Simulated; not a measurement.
# La2Os4, PBE: a self-consistent calculation at fixed positions

Program: an electronic-structure code (development build), plane waves with its own PAW datasets. The cell is strained, with displaced atoms. It was generated, and needn't be a real material.

## Input

Lengths are in Å, energies in eV and positions fractional. Keys for the starting density, mixing and convergence are left out.

```yaml
crystal:
  lattice:
    - [0.021157, 3.822818, 3.831014]
    - [3.804386, 0.068691, 3.78348]
    - [3.81929, 3.790188, 0.053787]
  atoms:
    - { symbol: La, position: [0.005859, 0.002307, 0.995276] }
    - { symbol: La, position: [0.254349, 0.237922, 0.256328] }
    - { symbol: Os, position: [0.62906, 0.624776, 0.623556] }
    - { symbol: Os, position: [0.121624, 0.623104, 0.624948] }
    - { symbol: Os, position: [0.619206, 0.616761, 0.125387] }
    - { symbol: Os, position: [0.627779, 0.117474, 0.633079] }
kpoints:
  mp_grid: { grid: [4, 4, 4], shift: [0.5, 0.0, 0.0] }
magnetization:
  spin_polarized: false
scf:
  occupations: { method: fermi_dirac, width: 0.0997 }
  lower_state_search: "off"
hamiltonian:
  pseudopotentials: { kind: paw }
  xc: pbe
basis:
  ecutwfc: 420
```

## Result

- Free energy: -58038.1399 eV per cell, -9673.0233 eV per atom (its zero depends on the PAW datasets)
- Energy extrapolated to zero smearing: -58038.0294 eV per cell
- Valence electrons: 86
- k-points at the start of the run: 32
- Spin: not polarised

Electrons near each atom are the smooth valence density's integral over a sphere (radii in Å: La 1.40, Os 1.40). The spheres may overlap, only waves up to 11 Å⁻¹ are summed, and the values aren't ionic charges.

| Atom | Electrons |
|---|---|
| La 1 | 8.51 |
| La 2 | 8.50 |
| Os 3 | 15.06 |
| Os 4 | 15.07 |
| Os 5 | 15.07 |
| Os 6 | 15.08 |

Long-wave Fourier components of the smooth valence density, as its integral over the cell times exp(-iG·r), in electrons:

| h k l | d, Å | Re | Im |
|---|---|---|---|
| 1 1 1 | 4.425 | -9.53 | -11.6 |
| 1 0 0 | 4.393 | -10.4 | 10.5 |
| 0 0 1 | 4.342 | -10.4 | 11.0 |
| 0 1 0 | 4.319 | -10.1 | 10.2 |
| 0 1 1 | 3.801 | -0.25 | -0.15 |
| 1 1 0 | 3.779 | 0.01 | -0.55 |
| 1 0 1 | 3.771 | -1.54 | 0.36 |
| 2 1 1 | 2.706 | 6.39 | 0.31 |
| 1 1 2 | 2.690 | 6.38 | -0.99 |
| 1 2 1 | 2.682 | 6.24 | 1.51 |
| 1 0 -1 | 2.678 | 6.30 | -0.67 |
| 1 -1 0 | 2.664 | 6.22 | -0.29 |
| 0 1 -1 | 2.634 | 6.11 | -0.94 |
| 1 2 2 | 2.302 | 11.7 | -11.1 |

This state isn't known to be the ground state.
